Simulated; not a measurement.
# O8Ag2La2Ti2, LDA: a self-consistent calculation at fixed positions

Program: an electronic-structure code (development build), plane waves with its own PAW datasets. The cell matches entry 1509434 of the Crystallography Open Database, at 1.000 times its volume per atom.

## Input

Lengths are in Å, energies in eV and positions fractional. Keys for the starting density, mixing and convergence are left out.

```yaml
crystal:
  lattice:
    - [3.74764562, 0.0, 0.0]
    - [0.0, 3.74764562, 0.0]
    - [0.0, 0.0, 13.27707874]
  atoms:
    - { symbol: O, position: [0.0, 0.0, 0.241] }
    - { symbol: O, position: [0.5, 0.5, 0.241] }
    - { symbol: O, position: [0.5, 0.5, 0.759] }
    - { symbol: O, position: [0.0, 0.0, 0.759] }
    - { symbol: Ag, position: [0.0, 0.5, 0.5806] }
    - { symbol: Ag, position: [0.5, 0.0, 0.4194] }
    - { symbol: La, position: [0.0, 0.5, 0.8908] }
    - { symbol: La, position: [0.5, 0.0, 0.1092] }
    - { symbol: Ti, position: [0.0, 0.5, 0.276] }
    - { symbol: Ti, position: [0.5, 0.0, 0.724] }
    - { symbol: O, position: [0.0, 0.5, 0.077] }
    - { symbol: O, position: [0.5, 0.0, 0.923] }
    - { symbol: O, position: [0.0, 0.5, 0.404] }
    - { symbol: O, position: [0.5, 0.0, 0.596] }
kpoints:
  mp_grid: { grid: [5, 5, 2], shift: [0.0, 0.0, 0.0] }
magnetization:
  spin_polarized: false
scf:
  occupations: { method: fermi_dirac }
  lower_state_search: "off"
hamiltonian:
  pseudopotentials: { kind: paw }
  xc: lda
basis:
  ecutwfc: 420
```

## Result

- Free energy: -36427.0550 eV per cell, -2601.9325 eV per atom (its zero depends on the PAW datasets)
- Energy extrapolated to zero smearing: -36427.0550 eV per cell
- Valence electrons: 132
- k-points at the start of the run: 12
- Spin: not polarised

Electrons near each atom are the smooth valence density's integral over a sphere (radii in Å: O 0.95, Ag 1.40, La 1.40, Ti 1.40). The spheres may overlap, only waves up to 11 Å⁻¹ are summed, and the values aren't ionic charges.

| Atom | Electrons |
|---|---|
| O 1 | 5.73 |
| O 2 | 5.73 |
| O 3 | 5.73 |
| O 4 | 5.73 |
| Ag 5 | 17.81 |
| Ag 6 | 17.81 |
| La 7 | 8.20 |
| La 8 | 8.20 |
| Ti 9 | 12.57 |
| Ti 10 | 12.57 |
| O 11 | 5.58 |
| O 12 | 5.58 |
| O 13 | 5.65 |
| O 14 | 5.65 |

Long-wave Fourier components of the smooth valence density, as its integral over the cell times exp(-iG·r), in electrons:

| h k l | d, Å | Re | Im |
|---|---|---|---|
| 0 0 1 | 13.277 | -18.1 | 0.00 |
| 0 0 2 | 6.638 | -10.4 | 0.00 |
| 0 0 3 | 4.426 | 0.99 | 0.00 |
| 0 1 1 | 3.607 | 0.00 | 5.90 |
| 0 1 -1 | 3.607 | 0.00 | -5.90 |
| 1 0 1 | 3.607 | 0.00 | -5.90 |
| 1 0 -1 | 3.607 | 0.00 | 5.90 |
| 0 0 4 | 3.319 | -0.21 | 0.00 |
| 0 1 2 | 3.264 | 0.00 | 7.81 |
| 0 1 -2 | 3.264 | 0.00 | -7.81 |
| 1 0 2 | 3.264 | 0.00 | -7.81 |
| 1 0 -2 | 3.264 | 0.00 | 7.81 |
| 0 1 3 | 2.860 | 0.00 | -26.1 |
| 0 1 -3 | 2.860 | 0.00 | 26.1 |

This state isn't known to be the ground state.
